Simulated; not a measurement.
# ErCl2, r2SCAN: a self-consistent calculation at fixed positions

Program: an electronic-structure code (development build), plane waves with its own PAW datasets. The system is an isolated atom, molecule or cluster in a periodic box.

## Input

Lengths are in Å, energies in eV and positions fractional. Keys for the starting density, mixing and convergence are left out.

```yaml
crystal:
  lattice:
    - [11.756147, 0.0, 0.0]
    - [0.0, 11.310918, 0.0]
    - [0.0, 0.0, 11.435165]
  atoms:
    - { symbol: Er, position: [0.500647283, 0.49740701, 0.504336584], spin: 3 }
    - { symbol: Cl, position: [0.343719374, 0.642750885, 0.353367468] }
    - { symbol: Cl, position: [0.656280626, 0.357249115, 0.646632532] }
kpoints:
  mp_grid: { grid: [1, 1, 1], shift: [0.0, 0.0, 0.0] }
magnetization:
  spin_polarized: true
scf:
  occupations: { method: fermi_dirac, width: 0.032 }
hamiltonian:
  pseudopotentials: { kind: paw }
  xc: r2scan
basis:
  ecutwfc: 500
```

## Result

- Free energy: -14268.9429 eV per cell, -4756.3143 eV per atom (its zero depends on the PAW datasets)
- Energy extrapolated to zero smearing: -14268.9241 eV per cell
- Valence electrons: 36
- k-points at the start of the run: 1
- Spin: collinear
- Total spin moment of the cell: about 2.5 μB

Electrons near each atom are the smooth valence density's integral over a sphere (radii in Å: Er 1.40, Cl 1.28). The spheres may overlap, only waves up to 11 Å⁻¹ are summed, and the values aren't ionic charges. The spin moments are the program's own, from other spheres that don't overlap.

| Atom | Electrons | Spin moment, μB |
|---|---|---|
| Er 1 | 19.70 | 2.33 |
| Cl 2 | 6.13 | -0.01 |
| Cl 3 | 6.14 | -0.01 |

Long-wave Fourier components of the smooth valence density, as its integral over the cell times exp(-iG·r), in electrons:

| h k l | d, Å | Re | Im |
|---|---|---|---|
| 1 0 0 | 11.756 | -28.3 | 0.07 |
| 0 0 1 | 11.435 | -28.9 | 0.54 |
| 0 1 0 | 11.311 | -29.2 | -0.32 |
| 1 0 1 | 8.197 | 15.3 | -0.60 |
| 1 0 -1 | 8.197 | 33.3 | 0.46 |
| 1 1 0 | 8.151 | 33.2 | 0.24 |
| 1 -1 0 | 8.151 | 15.6 | -0.39 |
| 0 1 1 | 8.042 | 33.2 | -0.22 |
| 0 1 -1 | 8.042 | 16.4 | 0.84 |
| 1 1 1 | 6.637 | -26.1 | 0.28 |
| 1 1 -1 | 6.637 | -27.8 | -0.75 |
| 1 -1 1 | 6.637 | -6.83 | 0.90 |
| 1 -1 -1 | 6.637 | -26.6 | -0.14 |
| 2 0 0 | 5.878 | 14.1 | -0.15 |

This state isn't known to be the ground state.
